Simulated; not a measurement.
# Cr2O4H2, a composed functional: a self-consistent calculation at fixed positions

Program: an electronic-structure code (development build), plane waves with its own PAW datasets. The cell matches entry 1008756 of the Crystallography Open Database, at 0.986 times its volume per atom.

## Input

Lengths are in Å, energies in eV and positions fractional. Keys for the starting density, mixing and convergence are left out.

```yaml
crystal:
  lattice:
    - [4.83488295, 0.0, 0.0]
    - [0.0, 4.27157629, 0.0]
    - [0.0, 0.0, 2.94093848]
  atoms:
    - { symbol: Cr, position: [0.0, 0.262, 0.0] }
    - { symbol: Cr, position: [0.5, 0.738, 0.5] }
    - { symbol: O, position: [0.345, 0.509, 0.0] }
    - { symbol: O, position: [0.845, 0.491, 0.5] }
    - { symbol: O, position: [0.636, 0.015, 0.0] }
    - { symbol: O, position: [0.136, 0.985, 0.5] }
    - { symbol: H, position: [0.473, 0.215, 0.0] }
    - { symbol: H, position: [0.973, 0.785, 0.5] }
kpoints:
  mp_grid: { grid: [4, 4, 6], shift: [0.0, 0.0, 0.0] }
magnetization:
  spin_polarized: false
scf:
  occupations: { method: fermi_dirac }
  lower_state_search: "off"
hamiltonian:
  pseudopotentials: { kind: paw }
  xc: { exchange: { slater: 0.84, rpw86: 0.16 }, correlation: lyp }
basis:
  ecutwfc: 420
```

## Result

- Free energy: -8870.5026 eV per cell, -1108.8128 eV per atom (its zero depends on the PAW datasets)
- Energy extrapolated to zero smearing: -8870.3641 eV per cell
- Valence electrons: 54
- k-points at the start of the run: 36
- Spin: not polarised

Electrons near each atom are the smooth valence density's integral over a sphere (radii in Å: Cr 1.40, O 0.95, H 0.66). The spheres may overlap, only waves up to 11 Å⁻¹ are summed, and the values aren't ionic charges.

| Atom | Electrons |
|---|---|
| Cr 1 | 14.31 |
| Cr 2 | 14.31 |
| O 3 | 5.74 |
| O 4 | 5.74 |
| O 5 | 5.77 |
| O 6 | 5.77 |
| H 7 | 0.75 |
| H 8 | 0.75 |

Long-wave Fourier components of the smooth valence density, as the integral over the cell of the density times exp(-iG·r), in electrons:

| h k l | d, Å | Re | Im |
|---|---|---|---|
| 0 1 0 | 4.272 | -1.42 | 0.00 |
| 1 1 0 | 3.201 | 0.93 | -17.9 |
| 1 -1 0 | 3.201 | -0.93 | 17.9 |
| 1 0 1 | 2.513 | 6.14 | -0.72 |
| 1 0 -1 | 2.513 | 6.14 | -0.72 |
| 0 1 1 | 2.422 | 0.00 | -16.9 |
| 0 1 -1 | 2.422 | 0.00 | -16.9 |
| 2 0 0 | 2.417 | 12.8 | -0.25 |
| 1 1 1 | 2.166 | -1.86 | 10.4 |
| 1 1 -1 | 2.166 | -1.86 | 10.4 |
| 1 -1 1 | 2.166 | -1.86 | 10.4 |
| 1 -1 -1 | 2.166 | -1.86 | 10.4 |
| 0 2 0 | 2.136 | -1.64 | 0.00 |
| 2 1 0 | 2.104 | 0.56 | -12.2 |

This state isn't known to be the ground state. Spin polarisation was switched off, and a magnetic state may lie much lower.
